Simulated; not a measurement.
# Ba3In2Br2O5, PBE: a self-consistent calculation at fixed positions

Program: an electronic-structure code (development build), plane waves with its own PAW datasets. The cell matches entry 2002540 of the Crystallography Open Database, at 1.046 times its volume per atom.

## Input

Lengths are in Å, energies in eV and positions fractional. Keys for the starting density, mixing and convergence are left out.

```yaml
crystal:
  lattice:
    - [0.0, 4.319115, 0.0]
    - [4.319115, 0.0, 0.0]
    - [2.159557, 2.159557, -13.123628]
  atoms:
    - { symbol: Ba, position: [0.5, 0.5, 0.0] }
    - { symbol: Ba, position: [0.3448, 0.3448, 0.3104] }
    - { symbol: Ba, position: [0.6552, 0.6552, 0.6896] }
    - { symbol: In, position: [0.0794, 0.0794, 0.8412] }
    - { symbol: In, position: [0.9206, 0.9206, 0.1588] }
    - { symbol: Br, position: [0.2048, 0.2048, 0.5904] }
    - { symbol: Br, position: [0.7952, 0.7952, 0.4096] }
    - { symbol: O, position: [0.5896, 0.0896, 0.8208] }
    - { symbol: O, position: [0.0896, 0.5896, 0.8208] }
    - { symbol: O, position: [0.4104, 0.9104, 0.1792] }
    - { symbol: O, position: [0.9104, 0.4104, 0.1792] }
    - { symbol: O, position: [0.0, 0.0, 0.0] }
kpoints:
  mp_grid: { grid: [4, 4, 2], shift: [0.0, 0.0, 0.5] }
magnetization:
  spin_polarized: false
scf:
  occupations: { method: fermi_dirac }
  lower_state_search: "off"
hamiltonian:
  pseudopotentials: { kind: paw }
  xc: pbe
basis:
  ecutwfc: 420
```

## Result

- Free energy: -37460.8546 eV per cell, -3121.7379 eV per atom (its zero depends on the PAW datasets)
- Energy extrapolated to zero smearing: -37460.8544 eV per cell
- Valence electrons: 100
- k-points at the start of the run: 10
- Spin: not polarised

Electrons near each atom are the smooth valence density's integral over a sphere (radii in Å: Ba 1.40, In 1.40, Br 1.40, O 0.95). The spheres may overlap, only waves up to 11 Å⁻¹ are summed, and the values aren't ionic charges.

| Atom | Electrons |
|---|---|
| Ba 1 | 7.30 |
| Ba 2 | 7.39 |
| Ba 3 | 7.39 |
| In 4 | 11.60 |
| In 5 | 11.60 |
| Br 6 | 6.12 |
| Br 7 | 6.12 |
| O 8 | 5.62 |
| O 9 | 5.62 |
| O 10 | 5.62 |
| O 11 | 5.62 |
| O 12 | 5.66 |

Long-wave Fourier components of the smooth valence density, as its integral over the cell times exp(-iG·r), in electrons:

| h k l | d, Å | Re | Im |
|---|---|---|---|
| 0 0 1 | 13.124 | 20.9 | 0.00 |
| 0 0 2 | 6.562 | -16.6 | 0.00 |
| 0 0 3 | 4.375 | -17.3 | 0.00 |
| 0 1 0 | 4.262 | 12.7 | 0.00 |
| 0 1 1 | 4.262 | 12.7 | 0.00 |
| 1 0 0 | 4.262 | 12.7 | 0.00 |
| 1 0 1 | 4.262 | 12.7 | 0.00 |
| 0 1 2 | 3.873 | 5.08 | 0.00 |
| 0 1 -1 | 3.873 | 5.08 | 0.00 |
| 1 0 2 | 3.873 | 5.08 | 0.00 |
| 1 0 -1 | 3.873 | 5.08 | 0.00 |
| 0 1 3 | 3.335 | -6.65 | 0.00 |
| 1 0 3 | 3.335 | -6.65 | 0.00 |
| 0 1 -2 | 3.335 | -6.65 | 0.00 |

This state isn't known to be the ground state.
